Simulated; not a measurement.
# K4Sc2F12Na2, r2SCAN: a self-consistent calculation at fixed positions

Program: an electronic-structure code (development build), plane waves with its own PAW datasets. The cell is strained, with displaced atoms. It was generated, and needn't be a real material.

## Input

Lengths are in Å, energies in eV and positions fractional. Keys for the starting density, mixing and convergence are left out.

```yaml
crystal:
  lattice:
    - [-4.114106, 0.050967, 4.269683]
    - [4.034983, 0.012538, 4.19056]
    - [-0.038429, 8.491623, 0.063504]
  atoms:
    - { symbol: K, position: [0.996823, 0.501491, 0.251565] }
    - { symbol: K, position: [0.500004, 0.994443, 0.753699] }
    - { symbol: K, position: [0.000265, 0.502936, 0.7515] }
    - { symbol: K, position: [0.501073, 0.999707, 0.255039] }
    - { symbol: Sc, position: [0.00397, 0.001843, 0.99948] }
    - { symbol: Sc, position: [0.493123, 0.499562, 0.500727] }
    - { symbol: F, position: [0.27022, 0.731404, 0.500862] }
    - { symbol: F, position: [0.762107, 0.23533, 0.998851] }
    - { symbol: F, position: [0.001786, 0.007781, 0.230012] }
    - { symbol: F, position: [0.501738, 0.494903, 0.738319] }
    - { symbol: F, position: [0.231786, 0.77422, 0.997285] }
    - { symbol: F, position: [0.730727, 0.267964, 0.498889] }
    - { symbol: F, position: [0.998574, 0.997397, 0.770788] }
    - { symbol: F, position: [0.506485, 0.50335, 0.266485] }
    - { symbol: F, position: [0.231786, 0.231492, 0.003569] }
    - { symbol: F, position: [0.741414, 0.728166, 0.497519] }
    - { symbol: F, position: [0.271348, 0.266936, 0.505927] }
    - { symbol: F, position: [0.774062, 0.771374, 0.998607] }
    - { symbol: Na, position: [0.00675, 0.998754, 0.499012] }
    - { symbol: Na, position: [0.492026, 0.503612, 0.000913] }
kpoints:
  mp_grid: { grid: [3, 3, 2], shift: [0.5, 0.0, 0.0] }
magnetization:
  spin_polarized: false
scf:
  occupations: { method: fermi_dirac }
  lower_state_search: "off"
hamiltonian:
  pseudopotentials: { kind: paw }
  xc: r2scan
basis:
  ecutwfc: 500
```

## Result

- Free energy: -23181.3705 eV per cell, -1159.0685 eV per atom (its zero depends on the PAW datasets)
- Energy extrapolated to zero smearing: -23181.3705 eV per cell
- Valence electrons: 160
- k-points at the start of the run: 10
- Spin: not polarised

Electrons near each atom are the smooth valence density's integral over a sphere (radii in Å: K 1.40, Sc 1.40, F 0.96, Na 1.40). The spheres may overlap, only waves up to 11 Å⁻¹ are summed, and the values aren't ionic charges.

| Atom | Electrons |
|---|---|
| K 1 | 7.80 |
| K 2 | 7.80 |
| K 3 | 7.80 |
| K 4 | 7.80 |
| Sc 5 | 10.93 |
| Sc 6 | 10.77 |
| F 7 | 6.81 |
| F 8 | 6.78 |
| F 9 | 6.77 |
| F 10 | 6.76 |
| F 11 | 6.81 |
| F 12 | 6.79 |
| F 13 | 6.77 |
| F 14 | 6.76 |
| F 15 | 6.78 |
| F 16 | 6.76 |
| F 17 | 6.78 |
| F 18 | 6.77 |
| Na 19 | 8.51 |
| Na 20 | 8.54 |

Long-wave Fourier components of the smooth valence density, as its integral over the cell times exp(-iG·r), in electrons:

| h k l | d, Å | Re | Im |
|---|---|---|---|
| 0 0 1 | 8.491 | 0.51 | 0.21 |
| 1 0 0 | 5.925 | 0.15 | -0.70 |
| 0 1 0 | 5.813 | 0.14 | 0.18 |
| 1 0 1 | 4.898 | 10.5 | -0.10 |
| 1 0 -1 | 4.820 | 9.32 | 0.04 |
| 0 1 1 | 4.805 | 9.86 | -0.07 |
| 0 1 -1 | 4.788 | 10.6 | 0.00 |
| 0 0 2 | 4.245 | 30.9 | 1.27 |
| 1 1 0 | 4.229 | 31.0 | -0.10 |
| 1 -1 0 | 4.074 | 30.7 | -1.21 |
| 1 1 1 | 3.808 | -0.42 | -0.15 |
| 1 1 -1 | 3.763 | 1.77 | -0.35 |
| 1 -1 1 | 3.686 | 0.70 | 0.37 |
| 1 -1 -1 | 3.660 | 0.33 | 0.57 |

This state isn't known to be the ground state.
